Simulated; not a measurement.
# K4HgP2, r2SCAN: a self-consistent calculation at fixed positions

Program: an electronic-structure code (development build), plane waves with its own PAW datasets. The cell matches entry 7222949 of the Crystallography Open Database, at 1.047 times its volume per atom.

## Input

Lengths are in Å, energies in eV and positions fractional. Keys for the starting density, mixing and convergence are left out.

```yaml
crystal:
  lattice:
    - [2.879637, 4.987677, 0.0]
    - [-2.879637, 4.987677, 0.0]
    - [0.0, -3.325115, 9.132303]
  atoms:
    - { symbol: K, position: [0.3891, 0.3891, 0.1673] }
    - { symbol: K, position: [0.6109, 0.6109, 0.8327] }
    - { symbol: Hg, position: [0.0, 0.0, 0.0] }
    - { symbol: P, position: [0.0883, 0.0883, 0.2649] }
    - { symbol: P, position: [0.9117, 0.9117, 0.7351] }
    - { symbol: K, position: [0.208, 0.208, 0.624] }
    - { symbol: K, position: [0.792, 0.792, 0.376] }
kpoints:
  mp_grid: { grid: [4, 4, 2], shift: [0.5, 0.5, 0.5] }
magnetization:
  spin_polarized: false
scf:
  occupations: { method: gaussian, width: 0.0468 }
  lower_state_search: "off"
hamiltonian:
  pseudopotentials: { kind: paw }
  xc: r2scan
basis:
  ecutwfc: 500
```

## Result

- Free energy: -21519.5044 eV per cell, -3074.2149 eV per atom (its zero depends on the PAW datasets)
- Energy extrapolated to zero smearing: -21519.5044 eV per cell
- Valence electrons: 66
- k-points at the start of the run: 10
- Spin: not polarised

Electrons near each atom are the smooth valence density's integral over a sphere (radii in Å: K 1.40, Hg 1.40, P 1.39). The spheres may overlap, only waves up to 11 Å⁻¹ are summed, and the values aren't ionic charges.

| Atom | Electrons |
|---|---|
| K 1 | 7.83 |
| K 2 | 7.83 |
| Hg 3 | 18.72 |
| P 4 | 4.37 |
| P 5 | 4.37 |
| K 6 | 7.83 |
| K 7 | 7.83 |

Long-wave Fourier components of the smooth valence density, as its integral over the cell times exp(-iG·r), in electrons:

| h k l | d, Å | Re | Im |
|---|---|---|---|
| 0 0 1 | 9.132 | 14.4 | 0.00 |
| 0 1 0 | 4.907 | 15.9 | 0.00 |
| 1 0 0 | 4.907 | 15.9 | 0.00 |
| 1 1 -1 | 4.907 | 15.9 | 0.00 |
| 0 1 -1 | 4.687 | 10.1 | 0.00 |
| 1 1 0 | 4.687 | 10.1 | 0.00 |
| 1 0 -1 | 4.687 | 10.1 | 0.00 |
| 0 0 2 | 4.566 | 2.33 | 0.00 |
| 0 1 1 | 4.032 | 5.93 | 0.00 |
| 1 0 1 | 4.032 | 5.93 | 0.00 |
| 1 1 -2 | 4.032 | 5.93 | 0.00 |
| 0 1 -2 | 3.688 | 32.1 | 0.00 |
| 1 0 -2 | 3.688 | 32.1 | 0.00 |
| 1 1 1 | 3.688 | 32.1 | 0.00 |

This state isn't known to be the ground state.
